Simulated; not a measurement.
# O4Na2Mn2, r2SCAN: a self-consistent calculation at fixed positions

Program: an electronic-structure code (development build), plane waves with its own PAW datasets. The cell matches entry 1527537 of the Crystallography Open Database, at 1.016 times its volume per atom.

## Input

Lengths are in Å, energies in eV and positions fractional. Keys for the starting density, mixing and convergence are left out.

```yaml
crystal:
  lattice:
    - [2.87369023, 0.0, 0.0]
    - [0.0, 6.37056616, 0.0]
    - [0.0, 0.0, 4.80958647]
  atoms:
    - { symbol: O, position: [0.25, 0.172, 0.75] }
    - { symbol: O, position: [0.75, 0.828, 0.25] }
    - { symbol: Na, position: [0.25, 0.133, 0.25] }
    - { symbol: Na, position: [0.75, 0.867, 0.75] }
    - { symbol: O, position: [0.25, 0.582, 0.75] }
    - { symbol: O, position: [0.75, 0.418, 0.25] }
    - { symbol: Mn, position: [0.25, 0.6265, 0.25], spin: 4.5 }
    - { symbol: Mn, position: [0.75, 0.3735, 0.75], spin: -4.5 }
kpoints:
  mp_grid: { grid: [6, 3, 4], shift: [0.0, 0.0, 0.0] }
magnetization:
  spin_polarized: true
scf:
  occupations: { method: fermi_dirac, width: 0.0106 }
hamiltonian:
  pseudopotentials: { kind: paw }
  xc: r2scan
basis:
  ecutwfc: 500
```

## Result

- Free energy: -13065.5298 eV per cell, -1633.1912 eV per atom (its zero depends on the PAW datasets)
- Energy extrapolated to zero smearing: -13065.5298 eV per cell
- Valence electrons: 72
- k-points at the start of the run: 24
- Spin: collinear
- Total spin moment of the cell: about 0.0 μB

Electrons near each atom are the smooth valence density's integral over a sphere (radii in Å: O 0.95, Na 1.40, Mn 1.40). The spheres may overlap, only waves up to 11 Å⁻¹ are summed, and the values aren't ionic charges. The spin moments are the program's own, from other spheres that don't overlap.

| Atom | Electrons | Spin moment, μB |
|---|---|---|
| O 1 | 5.73 | -0.04 |
| O 2 | 5.73 | 0.04 |
| Na 3 | 8.49 | 0.00 |
| Na 4 | 8.49 | 0.00 |
| O 5 | 5.74 | 0.07 |
| O 6 | 5.74 | -0.07 |
| Mn 7 | 14.91 | 3.26 |
| Mn 8 | 14.91 | -3.26 |

Long-wave Fourier components of the smooth valence density, as its integral over the cell times exp(-iG·r), in electrons:

| h k l | d, Å | Re | Im |
|---|---|---|---|
| 0 1 0 | 6.371 | -12.4 | 0.00 |
| 0 1 1 | 3.838 | 9.70 | 0.00 |
| 0 1 -1 | 3.838 | -9.70 | 0.00 |
| 0 2 0 | 3.185 | -2.22 | 0.00 |
| 0 2 1 | 2.656 | -17.5 | 0.00 |
| 0 2 -1 | 2.656 | 17.5 | 0.00 |
| 1 1 0 | 2.619 | 0.83 | 0.00 |
| 1 -1 0 | 2.619 | -0.83 | 0.00 |
| 1 0 1 | 2.467 | -14.6 | 0.00 |
| 1 0 -1 | 2.467 | 14.6 | 0.00 |
| 0 0 2 | 2.405 | -44.8 | 0.00 |
| 1 1 1 | 2.300 | 1.20 | 0.00 |
| 1 1 -1 | 2.300 | -1.20 | 0.00 |
| 1 -1 1 | 2.300 | 1.20 | 0.00 |

This state isn't known to be the ground state.
